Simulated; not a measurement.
# Cu4S4C2, PBE: a self-consistent calculation at fixed positions

Program: an electronic-structure code (development build), plane waves with its own PAW datasets. The cell is a known structure type with other elements put in, at an estimated volume. It was generated, and needn't be a real material.

## Input

Lengths are in Å, energies in eV and positions fractional. Keys for the starting density, mixing and convergence are left out.

```yaml
crystal:
  lattice:
    - [3.17556232, 0.0, 0.0]
    - [-1.58778066, 2.75012046, 0.0]
    - [0.0, 0.0, 16.60540263]
  atoms:
    - { symbol: Cu, position: [0.3333, 0.6667, 0.0705], spin: 1.0 }
    - { symbol: Cu, position: [0.3333, 0.6667, 0.5705], spin: 1.0 }
    - { symbol: Cu, position: [0.6667, 0.3333, 0.4295], spin: 1.0 }
    - { symbol: Cu, position: [0.6667, 0.3333, 0.9295], spin: 1.0 }
    - { symbol: S, position: [0.3333, 0.6667, 0.3335] }
    - { symbol: S, position: [0.3333, 0.6667, 0.8335] }
    - { symbol: S, position: [0.6667, 0.3333, 0.1665] }
    - { symbol: S, position: [0.6667, 0.3333, 0.6665] }
    - { symbol: C, position: [0.0, 0.0, 0.0] }
    - { symbol: C, position: [0.0, 0.0, 0.5] }
kpoints:
  mp_grid: { grid: [6, 6, 1], shift: [0.0, 0.0, 0.5] }
magnetization:
  spin_polarized: true
scf:
  occupations: { method: fermi_dirac }
hamiltonian:
  pseudopotentials: { kind: paw }
  xc: pbe
basis:
  ecutwfc: 420
```

## Result

- Free energy: -30601.8411 eV per cell, -3060.1841 eV per atom (its zero depends on the PAW datasets)
- Energy extrapolated to zero smearing: -30601.7386 eV per cell
- Valence electrons: 108
- k-points at the start of the run: 13
- Spin: collinear, with every site's spin moment under 0.01 μB

Electrons near each atom are the smooth valence density's integral over a sphere (radii in Å: Cu 1.40, S 1.32, C 1.06). The spheres may overlap, only waves up to 11 Å⁻¹ are summed, and the values aren't ionic charges.

| Atom | Electrons |
|---|---|
| Cu 1 | 18.84 |
| Cu 2 | 18.84 |
| Cu 3 | 18.84 |
| Cu 4 | 18.84 |
| S 5 | 5.10 |
| S 6 | 5.10 |
| S 7 | 5.10 |
| S 8 | 5.10 |
| C 9 | 3.52 |
| C 10 | 3.52 |

Long-wave Fourier components of the smooth valence density, as its integral over the cell times exp(-iG·r), in electrons:

| h k l | d, Å | Re | Im |
|---|---|---|---|
| 0 0 2 | 8.303 | 42.7 | 0.00 |
| 0 0 4 | 4.151 | -14.8 | 0.00 |
| 0 0 6 | 2.768 | -36.5 | 0.00 |
| 0 1 0 | 2.750 | -28.0 | 0.00 |
| 1 0 0 | 2.750 | -28.0 | 0.00 |
| 1 -1 0 | 2.750 | -28.1 | 0.00 |
| 0 1 2 | 2.611 | 19.0 | 0.00 |
| 0 1 -2 | 2.611 | -41.9 | 0.00 |
| 1 0 2 | 2.611 | -41.9 | 0.00 |
| 1 0 -2 | 2.611 | 19.0 | 0.00 |
| 1 -1 2 | 2.611 | 19.0 | 0.00 |
| 1 -1 -2 | 2.611 | -41.9 | 0.00 |
| 0 1 4 | 2.293 | 55.7 | 0.00 |
| 0 1 -4 | 2.293 | -37.0 | 0.00 |

This state isn't known to be the ground state.
